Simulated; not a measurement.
# Cs2Pd4As10, a composed functional: a self-consistent calculation at fixed positions

Program: an electronic-structure code (development build), plane waves with its own PAW datasets. The cell is a known structure type with other elements put in, then strained and with its atoms displaced. It was generated, and needn't be a real material.

## Input

Lengths are in Å, energies in eV and positions fractional. Keys for the starting density, mixing and convergence are left out.

```yaml
crystal:
  lattice:
    - [-3.686109, 4.313388, 5.825434]
    - [7.405059, -0.031748, 0.043095]
    - [3.647592, 4.301959, -5.840322]
  atoms:
    - { symbol: Cs, position: [0.630396, 0.377612, 0.872532] }
    - { symbol: Cs, position: [0.381234, 0.651553, 0.138756] }
    - { symbol: Pd, position: [0.983879, 0.011128, 0.026171] }
    - { symbol: Pd, position: [0.492037, 0.025171, 0.497639] }
    - { symbol: Pd, position: [0.991794, 0.009003, 0.485176] }
    - { symbol: Pd, position: [0.99978, 0.484823, 0.508749] }
    - { symbol: As, position: [0.309304, 0.041486, 0.161085] }
    - { symbol: As, position: [0.666948, 0.912452, 0.84143] }
    - { symbol: As, position: [0.054668, 0.370337, 0.800421] }
    - { symbol: As, position: [0.672286, 0.88115, 0.419302] }
    - { symbol: As, position: [0.959943, 0.129336, 0.191994] }
    - { symbol: As, position: [0.319059, 0.62536, 0.542779] }
    - { symbol: As, position: [0.921753, 0.622456, 0.210841] }
    - { symbol: As, position: [0.332879, 0.158823, 0.556108] }
    - { symbol: As, position: [0.058035, 0.859691, 0.840995] }
    - { symbol: As, position: [0.691999, 0.37377, 0.45878] }
kpoints:
  mp_grid: { grid: [3, 3, 3], shift: [0.0, 0.5, 0.5] }
magnetization:
  spin_polarized: false
scf:
  occupations: { method: fermi_dirac }
  lower_state_search: "off"
hamiltonian:
  pseudopotentials: { kind: paw }
  xc: { exchange: { slater: 0.82, b88: 0.18 }, correlation: lyp }
basis:
  ecutwfc: 420
```

## Result

- Free energy: -85859.7872 eV per cell, -5366.2367 eV per atom (its zero depends on the PAW datasets)
- Energy extrapolated to zero smearing: -85859.6313 eV per cell
- Valence electrons: 240
- k-points at the start of the run: 14
- Spin: not polarised

Electrons near each atom are the smooth valence density's integral over a sphere (radii in Å: Cs 1.40, Pd 1.40, As 1.40). The spheres may overlap, only waves up to 11 Å⁻¹ are summed, and the values aren't ionic charges.

| Atom | Electrons |
|---|---|
| Cs 1 | 6.70 |
| Cs 2 | 6.73 |
| Pd 3 | 18.23 |
| Pd 4 | 17.83 |
| Pd 5 | 17.93 |
| Pd 6 | 18.49 |
| As 7 | 14.05 |
| As 8 | 14.01 |
| As 9 | 14.47 |
| As 10 | 14.13 |
| As 11 | 15.04 |
| As 12 | 14.05 |
| As 13 | 14.37 |
| As 14 | 14.20 |
| As 15 | 13.85 |
| As 16 | 14.38 |

Long-wave Fourier components of the smooth valence density, as its integral over the cell times exp(-iG·r), in electrons:

| h k l | d, Å | Re | Im |
|---|---|---|---|
| 0 0 1 | 6.950 | -40.3 | -7.35 |
| 1 0 0 | 6.928 | 38.1 | 2.15 |
| 0 1 0 | 6.292 | 44.8 | -3.73 |
| 1 -1 -1 | 6.225 | 43.8 | 5.67 |
| 1 0 -1 | 5.854 | 20.2 | 5.14 |
| 1 -1 0 | 5.640 | -1.26 | 2.55 |
| 0 1 1 | 5.591 | 14.5 | -0.12 |
| 1 0 1 | 4.308 | 32.4 | -3.68 |
| 0 1 -1 | 4.085 | 11.2 | 17.8 |
| 1 1 0 | 4.057 | -10.4 | -4.61 |
| 2 -1 -1 | 4.039 | -9.24 | 7.79 |
| 1 -1 -2 | 4.030 | 10.2 | -0.34 |
| 1 -2 -1 | 3.702 | -61.1 | 3.97 |
| 1 -1 1 | 3.570 | 15.9 | -4.48 |

This state isn't known to be the ground state.
